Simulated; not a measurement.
# O2S6Na6P2, BLYP: a self-consistent calculation at fixed positions

Program: an electronic-structure code (development build), plane waves with its own PAW datasets. The cell is strained, with displaced atoms. It was generated, and needn't be a real material.

## Input

Lengths are in Å, energies in eV and positions fractional. Keys for the starting density, mixing and convergence are left out.

```yaml
crystal:
  lattice:
    - [4.763862, 5.772781, 0.000476]
    - [4.753803, -5.764496, -0.002003]
    - [0.000952, -0.001273, -5.907587]
  atoms:
    - { symbol: O, position: [0.812398, 0.199418, 0.381375] }
    - { symbol: O, position: [0.200233, 0.801621, 0.895423] }
    - { symbol: S, position: [0.623026, 0.376331, 0.73318] }
    - { symbol: S, position: [0.386968, 0.62962, 0.209755] }
    - { symbol: Na, position: [0.304018, 0.077572, 0.754229] }
    - { symbol: Na, position: [0.682702, 0.919637, 0.249174] }
    - { symbol: Na, position: [0.913948, 0.692319, 0.745523] }
    - { symbol: Na, position: [0.079714, 0.310901, 0.248174] }
    - { symbol: S, position: [0.692176, 0.946542, 0.769029] }
    - { symbol: S, position: [0.307925, 0.037718, 0.270639] }
    - { symbol: S, position: [0.058382, 0.31542, 0.779598] }
    - { symbol: S, position: [0.966576, 0.689554, 0.275462] }
    - { symbol: P, position: [0.798098, 0.202606, 0.651857] }
    - { symbol: P, position: [0.208794, 0.784284, 0.133889] }
    - { symbol: Na, position: [0.369344, 0.628925, 0.688072] }
    - { symbol: Na, position: [0.617484, 0.349978, 0.202698] }
kpoints:
  mp_grid: { grid: [3, 3, 3], shift: [0.0, 0.5, 0.0] }
magnetization:
  spin_polarized: false
scf:
  occupations: { method: fermi_dirac, width: 0.0143 }
  lower_state_search: "off"
hamiltonian:
  pseudopotentials: { kind: paw }
  xc: blyp
basis:
  ecutwfc: 420
```

## Result

- Free energy: -17048.8883 eV per cell, -1065.5555 eV per atom (its zero depends on the PAW datasets)
- Energy extrapolated to zero smearing: -17048.8883 eV per cell
- Valence electrons: 112
- k-points at the start of the run: 14
- Spin: not polarised

Electrons near each atom are the smooth valence density's integral over a sphere (radii in Å: O 0.95, S 1.32, Na 1.40, P 1.39). The spheres may overlap, only waves up to 11 Å⁻¹ are summed, and the values aren't ionic charges.

| Atom | Electrons |
|---|---|
| O 1 | 5.83 |
| O 2 | 6.05 |
| S 3 | 5.49 |
| S 4 | 5.61 |
| Na 5 | 8.33 |
| Na 6 | 8.32 |
| Na 7 | 8.30 |
| Na 8 | 8.36 |
| S 9 | 5.49 |
| S 10 | 5.50 |
| S 11 | 5.43 |
| S 12 | 5.55 |
| P 13 | 6.19 |
| P 14 | 7.52 |
| Na 15 | 8.26 |
| Na 16 | 8.28 |

Long-wave Fourier components of the smooth valence density, as the integral over the cell of the density times exp(-iG·r), in electrons:

| h k l | d, Å | Re | Im |
|---|---|---|---|
| 1 0 0 | 7.348 | 1.32 | -1.25 |
| 0 1 0 | 7.336 | 2.43 | 0.23 |
| 0 0 1 | 5.908 | 0.86 | -0.40 |
| 1 -1 0 | 5.769 | -13.7 | 0.93 |
| 1 1 0 | 4.759 | 6.26 | 0.37 |
| 1 0 -1 | 4.604 | -7.74 | -9.13 |
| 1 0 1 | 4.604 | 6.75 | -7.77 |
| 0 1 1 | 4.602 | -8.06 | 6.51 |
| 0 1 -1 | 4.600 | 8.90 | 7.88 |
| 1 -1 -1 | 4.128 | -10.5 | -9.96 |
| 1 -1 1 | 4.126 | 9.25 | -5.54 |
| 1 1 1 | 3.707 | 0.87 | -0.50 |
| 1 1 -1 | 3.705 | -0.65 | 0.63 |
| 2 0 0 | 3.674 | -13.1 | -0.74 |

This state isn't known to be the ground state.
